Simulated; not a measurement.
# O8Ta2In2, r2SCAN with spin-orbit coupling: a self-consistent calculation at fixed positions

Program: an electronic-structure code (development build), plane waves with its own PAW datasets. The cell matches entry 4329321 of the Crystallography Open Database, at 1.013 times its volume per atom.

## Input

Lengths are in Å, energies in eV and positions fractional. Keys for the starting density, mixing and convergence are left out.

```yaml
crystal:
  lattice:
    - [4.850924, 0.0, 0.0]
    - [0.0, 5.799848, 0.0]
    - [-0.128809, 0.0, 5.177616]
  atoms:
    - { symbol: O, position: [0.23977, 0.11908, 0.59863] }
    - { symbol: O, position: [0.76023, 0.11908, 0.90137] }
    - { symbol: O, position: [0.76023, 0.88092, 0.40137] }
    - { symbol: O, position: [0.23977, 0.88092, 0.09863] }
    - { symbol: O, position: [0.28482, 0.39701, 0.06319] }
    - { symbol: O, position: [0.71518, 0.39701, 0.43681] }
    - { symbol: O, position: [0.71518, 0.60299, 0.93681] }
    - { symbol: O, position: [0.28482, 0.60299, 0.56319] }
    - { symbol: Ta, position: [0.5, 0.67397, 0.25] }
    - { symbol: Ta, position: [0.5, 0.32603, 0.75] }
    - { symbol: In, position: [0.0, 0.17845, 0.25] }
    - { symbol: In, position: [0.0, 0.82155, 0.75] }
kpoints:
  mp_grid: { grid: [4, 3, 4], shift: [0.5, 0.5, 0.5] }
magnetization:
  noncollinear: true
  spin_orbit: true
scf:
  occupations: { method: fermi_dirac }
hamiltonian:
  pseudopotentials: { kind: paw_fr }
  xc: r2scan
basis:
  ecutwfc: 500
```

## Result

- Free energy: -35604.3861 eV per cell, -2967.0322 eV per atom (its zero depends on the PAW datasets)
- Energy extrapolated to zero smearing: -35604.3861 eV per cell
- Valence electrons: 100
- k-points at the start of the run: 16
- Spin: spinor wavefunctions, with every site's spin moment under 0.01 μB

Electrons near each atom are the smooth valence density's integral over a sphere (radii in Å: O 0.95, Ta 1.40, In 1.40). The spheres may overlap, only waves up to 11 Å⁻¹ are summed, and the values aren't ionic charges.

| Atom | Electrons |
|---|---|
| O 1 | 5.80 |
| O 2 | 5.80 |
| O 3 | 5.80 |
| O 4 | 5.80 |
| O 5 | 5.82 |
| O 6 | 5.82 |
| O 7 | 5.82 |
| O 8 | 5.82 |
| Ta 9 | 11.82 |
| Ta 10 | 11.82 |
| In 11 | 11.54 |
| In 12 | 11.54 |

Long-wave Fourier components of the smooth valence density, as its integral over the cell times exp(-iG·r), in electrons:

| h k l | d, Å | Re | Im |
|---|---|---|---|
| 0 1 0 | 5.800 | -1.55 | 0.00 |
| 1 0 0 | 4.849 | -2.08 | 0.00 |
| 0 1 1 | 3.862 | 1.61 | 0.00 |
| 0 1 -1 | 3.862 | -1.61 | 0.00 |
| 1 1 0 | 3.720 | 19.2 | 0.00 |
| 1 -1 0 | 3.720 | 19.2 | 0.00 |
| 1 1 -1 | 3.049 | 23.9 | 0.00 |
| 1 -1 -1 | 3.049 | -23.9 | 0.00 |
| 1 1 1 | 2.994 | -23.1 | 0.00 |
| 1 -1 1 | 2.994 | 23.1 | 0.00 |
| 0 2 0 | 2.900 | -10.1 | 0.00 |
| 0 0 2 | 2.589 | -7.13 | 0.00 |
| 0 2 1 | 2.530 | -3.44 | 0.00 |
| 0 2 -1 | 2.530 | 3.44 | 0.00 |

This state isn't known to be the ground state.
